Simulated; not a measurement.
# Mn2Ta2, a composed functional: a self-consistent calculation at fixed positions

Program: an electronic-structure code (development build), plane waves with its own PAW datasets. The cell is a known structure type with other elements put in, at an estimated volume. It was generated, and needn't be a real material.

## Input

Lengths are in Å, energies in eV and positions fractional. Keys for the starting density, mixing and convergence are left out.

```yaml
crystal:
  lattice:
    - [3.629512, 0.0, 0.0]
    - [-1.814756, 3.143254, 0.0]
    - [0.0, 0.0, 5.912597]
  atoms:
    - { symbol: Mn, position: [0.0, 0.0, 0.0] }
    - { symbol: Mn, position: [0.0, 0.0, 0.5] }
    - { symbol: Ta, position: [0.3333, 0.6667, 0.25] }
    - { symbol: Ta, position: [0.6666, 0.3333, 0.75] }
kpoints:
  mp_grid: { grid: [6, 6, 3], shift: [0.0, 0.0, 0.5] }
magnetization:
  spin_polarized: false
scf:
  occupations: { method: fermi_dirac }
  lower_state_search: "off"
hamiltonian:
  pseudopotentials: { kind: paw }
  xc: { exchange: { rpw86: 0.87, b88: 0.13 }, correlation: pbe }
basis:
  ecutwfc: 420
```

## Result

- Free energy: -27839.3706 eV per cell, -6959.8426 eV per atom (its zero depends on the PAW datasets)
- Energy extrapolated to zero smearing: -27839.2759 eV per cell
- Valence electrons: 56
- k-points at the start of the run: 26
- Spin: not polarised

Electrons near each atom are the smooth valence density's integral over a sphere (radii in Å: Mn 1.40, Ta 1.40). The spheres may overlap, only waves up to 11 Å⁻¹ are summed, and the values aren't ionic charges.

| Atom | Electrons |
|---|---|
| Mn 1 | 14.98 |
| Mn 2 | 14.98 |
| Ta 3 | 11.23 |
| Ta 4 | 11.23 |

Long-wave Fourier components of the smooth valence density, as its integral over the cell times exp(-iG·r), in electrons:

| h k l | d, Å | Re | Im |
|---|---|---|---|
| 0 1 0 | 3.143 | 14.7 | 0.00 |
| 1 0 0 | 3.143 | 14.7 | 0.00 |
| 1 -1 0 | 3.143 | 14.7 | 0.00 |
| 0 0 2 | 2.956 | 7.87 | 0.00 |
| 0 1 1 | 2.775 | 10.2 | 0.00 |
| 0 1 -1 | 2.775 | -10.2 | 0.00 |
| 1 0 1 | 2.775 | -10.2 | 0.00 |
| 1 0 -1 | 2.775 | 10.2 | 0.00 |
| 1 -1 1 | 2.775 | 10.2 | 0.00 |
| 1 -1 -1 | 2.775 | -10.2 | 0.00 |
| 0 1 2 | 2.154 | 20.0 | 0.00 |
| 0 1 -2 | 2.154 | 20.0 | 0.00 |
| 1 0 2 | 2.154 | 20.0 | 0.00 |
| 1 0 -2 | 2.154 | 20.0 | 0.00 |

This state isn't known to be the ground state.
